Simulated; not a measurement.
# DyO4, r2SCAN: a self-consistent calculation at fixed positions

Program: an electronic-structure code (development build), plane waves with its own PAW datasets. The system is an isolated atom, molecule or cluster in a periodic box.

## Input

Lengths are in Å, energies in eV and positions fractional. Keys for the starting density, mixing and convergence are left out.

```yaml
crystal:
  lattice:
    - [11.215653, 0.0, 0.0]
    - [0.0, 11.215653, 0.0]
    - [0.0, 0.0, 11.215653]
  atoms:
    - { symbol: Dy, position: [0.5, 0.5, 0.5] }
    - { symbol: O, position: [0.624433094, 0.624433094, 0.624433094] }
    - { symbol: O, position: [0.624433094, 0.375566906, 0.375566906] }
    - { symbol: O, position: [0.375566906, 0.624433094, 0.375566906] }
    - { symbol: O, position: [0.375566906, 0.375566906, 0.624433094] }
kpoints:
  mp_grid: { grid: [1, 1, 1], shift: [0.0, 0.0, 0.0] }
magnetization:
  spin_polarized: false
scf:
  occupations: { method: fermi_dirac, width: 0.0644 }
hamiltonian:
  pseudopotentials: { kind: paw }
  xc: r2scan
basis:
  ecutwfc: 500
```

## Result

- Free energy: -12870.8059 eV per cell, -2574.1612 eV per atom (its zero depends on the PAW datasets)
- Energy extrapolated to zero smearing: -12870.5838 eV per cell
- Valence electrons: 44
- k-points at the start of the run: 1 (the crystal's symmetry wasn't imposed)
- Spin: not polarised

Electrons near each atom are the smooth valence density's integral over a sphere (radii in Å: Dy 1.40, O 0.95). The spheres may overlap, only waves up to 11 Å⁻¹ are summed, and the values aren't ionic charges.

| Atom | Electrons |
|---|---|
| Dy 1 | 17.53 |
| O 2 | 5.24 |
| O 3 | 5.24 |
| O 4 | 5.24 |
| O 5 | 5.24 |

Long-wave Fourier components of the smooth valence density, as its integral over the cell times exp(-iG·r), in electrons:

| h k l | d, Å | Re | Im |
|---|---|---|---|
| 0 0 1 | 11.216 | -35.5 | 0.00 |
| 0 1 0 | 11.216 | -35.5 | 0.00 |
| 1 0 0 | 11.216 | -35.5 | 0.00 |
| 0 1 1 | 7.931 | 29.5 | 0.00 |
| 0 1 -1 | 7.931 | 29.6 | 0.00 |
| 1 0 1 | 7.931 | 29.5 | 0.00 |
| 1 0 -1 | 7.931 | 29.5 | 0.00 |
| 1 1 0 | 7.931 | 29.5 | 0.00 |
| 1 -1 0 | 7.931 | 29.5 | 0.00 |
| 1 1 1 | 6.475 | -25.3 | -8.14 |
| 1 1 -1 | 6.475 | -25.3 | 8.15 |
| 1 -1 1 | 6.475 | -25.3 | 8.15 |
| 1 -1 -1 | 6.475 | -25.3 | -8.14 |
| 0 0 2 | 5.608 | 16.7 | 0.00 |

This state isn't known to be the ground state.
